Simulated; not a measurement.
# Mo2Au2, a composed functional: a self-consistent calculation at fixed positions

Program: an electronic-structure code (development build), plane waves with its own PAW datasets. The cell is a known structure type with other elements put in, then strained and with its atoms displaced. It was generated, and needn't be a real material.

## Input

Lengths are in Å, energies in eV and positions fractional. Keys for the starting density, mixing and convergence are left out.

```yaml
crystal:
  lattice:
    - [3.341308, 0.003241, -0.006449]
    - [1.665855, -5.074965, 0.024397]
    - [0.008093, 0.023406, -4.222496]
  atoms:
    - { symbol: Mo, position: [0.105601, 0.746895, 0.720779] }
    - { symbol: Mo, position: [0.888724, 0.222917, 0.247807] }
    - { symbol: Au, position: [0.388475, 0.144051, 0.760658] }
    - { symbol: Au, position: [0.585119, 0.855083, 0.258374] }
kpoints:
  mp_grid: { grid: [6, 4, 4], shift: [0.0, 0.5, 0.5] }
magnetization:
  spin_polarized: false
scf:
  occupations: { method: fermi_dirac, width: 0.0108 }
  lower_state_search: "off"
hamiltonian:
  pseudopotentials: { kind: paw }
  xc: { exchange: r2scan, correlation: pbe }
basis:
  ecutwfc: 500
```

## Result

- Free energy: -36252.1641 eV per cell, -9063.0410 eV per atom (its zero depends on the PAW datasets)
- Energy extrapolated to zero smearing: -36252.1632 eV per cell
- Valence electrons: 66
- k-points at the start of the run: 48
- Spin: not polarised

Electrons near each atom are the smooth valence density's integral over a sphere (radii in Å: Mo 1.40, Au 1.40). The spheres may overlap, only waves up to 11 Å⁻¹ are summed, and the values aren't ionic charges.

| Atom | Electrons |
|---|---|
| Mo 1 | 12.52 |
| Mo 2 | 12.64 |
| Au 3 | 18.35 |
| Au 4 | 18.42 |

Long-wave Fourier components of the smooth valence density, as its integral over the cell times exp(-iG·r), in electrons:

| h k l | d, Å | Re | Im |
|---|---|---|---|
| 0 1 0 | 5.076 | 21.2 | 0.20 |
| 0 0 1 | 4.222 | -1.51 | -0.18 |
| 0 1 -1 | 3.264 | -3.19 | -1.31 |
| 0 1 1 | 3.229 | 3.51 | -4.31 |
| 1 0 0 | 3.176 | -7.25 | -1.43 |
| 1 1 0 | 3.172 | -12.3 | -0.76 |
| 1 0 1 | 2.547 | 18.2 | 1.07 |
| 0 2 0 | 2.538 | -17.0 | -2.38 |
| 1 1 1 | 2.536 | -15.2 | -2.19 |
| 1 1 -1 | 2.536 | 13.6 | 0.91 |
| 1 0 -1 | 2.529 | -19.9 | -0.93 |
| 1 -1 0 | 2.380 | -7.18 | 0.43 |
| 1 2 0 | 2.375 | -14.1 | -2.16 |
| 0 2 -1 | 2.186 | -13.2 | -0.80 |

This state isn't known to be the ground state.
